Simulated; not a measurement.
# Ta2I4O2, r2SCAN: a self-consistent calculation at fixed positions

Program: an electronic-structure code (development build), plane waves with its own PAW datasets. The cell is a slab in vacuum. It was generated, and needn't be a real material.

## Input

Lengths are in Å, energies in eV and positions fractional. Keys for the starting density, mixing and convergence are left out.

```yaml
crystal:
  lattice:
    - [7.637834, 0.0, 0.0]
    - [0.135144, 3.891132, 0.0]
    - [0.0, 0.0, 22.52871761]
  atoms:
    - { symbol: Ta, position: [0.964417, 0.420938, 0.62015189] }
    - { symbol: Ta, position: [0.56443, 0.415065, 0.61947179] }
    - { symbol: I, position: [0.976276, 0.044673, 0.37729622] }
    - { symbol: I, position: [0.238459, 0.496669, 0.5317571] }
    - { symbol: I, position: [0.459069, 0.062871, 0.39340305] }
    - { symbol: I, position: [0.760357, 0.474596, 0.52407182] }
    - { symbol: O, position: [0.971402, 0.936178, 0.62270378] }
    - { symbol: O, position: [0.563844, 0.92207, 0.61810172] }
kpoints:
  mp_grid: { grid: [3, 5, 1], shift: [0.0, 0.5, 0.0] }
magnetization:
  spin_polarized: false
scf:
  occupations: { method: gaussian, width: 0.0178 }
  lower_state_search: "off"
hamiltonian:
  pseudopotentials: { kind: paw }
  xc: r2scan
efield:
  axis: 3
  dipole_correction: true
basis:
  ecutwfc: 500
```

## Result

- Free energy: -51136.7233 eV per cell, -6392.0904 eV per atom (its zero depends on the PAW datasets)
- Energy extrapolated to zero smearing: -51136.7216 eV per cell
- Valence electrons: 106
- k-points at the start of the run: 8
- Spin: not polarised

Electrons near each atom are the smooth valence density's integral over a sphere (radii in Å: Ta 1.40, I 1.40, O 0.95). The spheres may overlap, only waves up to 11 Å⁻¹ are summed, and the values aren't ionic charges.

| Atom | Electrons |
|---|---|
| Ta 1 | 11.33 |
| Ta 2 | 11.31 |
| I 3 | 14.89 |
| I 4 | 15.05 |
| I 5 | 14.90 |
| I 6 | 15.15 |
| O 7 | 5.78 |
| O 8 | 5.78 |

Long-wave Fourier components of the smooth valence density, as the integral over the cell of the density times exp(-iG·r), in electrons:

| h k l | d, Å | Re | Im |
|---|---|---|---|
| 0 0 1 | 22.529 | -85.7 | 9.28 |
| 0 0 2 | 11.264 | 37.0 | -15.1 |
| 1 0 0 | 7.633 | 3.48 | 8.78 |
| 0 0 3 | 7.510 | 12.2 | 16.5 |
| 1 0 1 | 7.229 | -9.17 | -6.24 |
| 1 0 -1 | 7.229 | 5.36 | -5.99 |
| 1 0 2 | 6.319 | 8.78 | -0.95 |
| 1 0 -2 | 6.319 | -11.4 | 1.09 |
| 0 0 4 | 5.632 | -36.9 | -15.3 |
| 1 0 3 | 5.353 | -4.05 | 8.49 |
| 1 0 -3 | 5.353 | 10.1 | 1.75 |
| 1 0 4 | 4.532 | -0.83 | -11.5 |
| 1 0 -4 | 4.532 | -1.53 | -0.66 |
| 0 0 5 | 4.506 | 29.8 | 14.4 |

This state isn't known to be the ground state.
